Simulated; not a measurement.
# K10, LDA: a self-consistent calculation at fixed positions

Program: an electronic-structure code (development build), plane waves with its own PAW datasets. The cell matches entry 8104004 of the Crystallography Open Database, at 0.982 times its volume per atom.

## Input

Lengths are in Å, energies in eV and positions fractional. Keys for the starting density, mixing and convergence are left out.

```yaml
crystal:
  lattice:
    - [10.98295455, 0.0, 0.0]
    - [0.0, 8.31773902, 0.0]
    - [0.0, 0.0, 7.35842049]
  atoms:
    - { symbol: K, position: [0.25, 0.25, 0.75] }
    - { symbol: K, position: [0.25, 0.75, 0.25] }
    - { symbol: K, position: [0.75, 0.25, 0.75] }
    - { symbol: K, position: [0.75, 0.75, 0.25] }
    - { symbol: K, position: [0.25, 0.25, 0.25] }
    - { symbol: K, position: [0.25, 0.75, 0.75] }
    - { symbol: K, position: [0.75, 0.25, 0.25] }
    - { symbol: K, position: [0.75, 0.75, 0.75] }
    - { symbol: K, position: [0.0, 0.0, 0.0] }
    - { symbol: K, position: [0.5, 0.0, 0.5] }
kpoints:
  mp_grid: { grid: [2, 2, 3], shift: [0.5, 0.0, 0.0] }
magnetization:
  spin_polarized: false
scf:
  occupations: { method: fermi_dirac }
  lower_state_search: "off"
hamiltonian:
  pseudopotentials: { kind: paw }
  xc: lda
basis:
  ecutwfc: 420
```

## Result

- Free energy: -14960.2120 eV per cell, -1496.0212 eV per atom (its zero depends on the PAW datasets)
- Energy extrapolated to zero smearing: -14960.0841 eV per cell
- Valence electrons: 90
- k-points at the start of the run: 4
- Spin: not polarised

Electrons near each atom are the smooth valence density's integral over a sphere (radii in Å: K 1.40). The spheres may overlap, only waves up to 11 Å⁻¹ are summed, and the values aren't ionic charges.

| Atom | Electrons |
|---|---|
| K 1 | 7.82 |
| K 2 | 7.82 |
| K 3 | 7.82 |
| K 4 | 7.82 |
| K 5 | 7.82 |
| K 6 | 7.82 |
| K 7 | 7.82 |
| K 8 | 7.82 |
| K 9 | 7.83 |
| K 10 | 7.83 |

Long-wave Fourier components of the smooth valence density, as its integral over the cell times exp(-iG·r), in electrons:

| h k l | d, Å | Re | Im |
|---|---|---|---|
| 0 1 0 | 8.318 | 16.2 | 0.00 |
| 1 0 1 | 6.113 | 14.9 | 0.00 |
| 1 0 -1 | 6.113 | 14.9 | 0.00 |
| 2 0 0 | 5.492 | -43.0 | 0.00 |
| 1 1 1 | 4.926 | 13.6 | 0.00 |
| 1 1 -1 | 4.926 | 13.6 | 0.00 |
| 1 -1 1 | 4.926 | 13.6 | 0.00 |
| 1 -1 -1 | 4.926 | 13.6 | 0.00 |
| 2 1 0 | 4.583 | 13.0 | 0.00 |
| 2 -1 0 | 4.583 | 13.0 | 0.00 |
| 0 2 0 | 4.159 | -37.4 | 0.00 |
| 0 0 2 | 3.679 | -34.7 | 0.00 |
| 1 2 1 | 3.439 | 11.1 | 0.00 |
| 1 2 -1 | 3.439 | 11.1 | 0.00 |

This state isn't known to be the ground state.
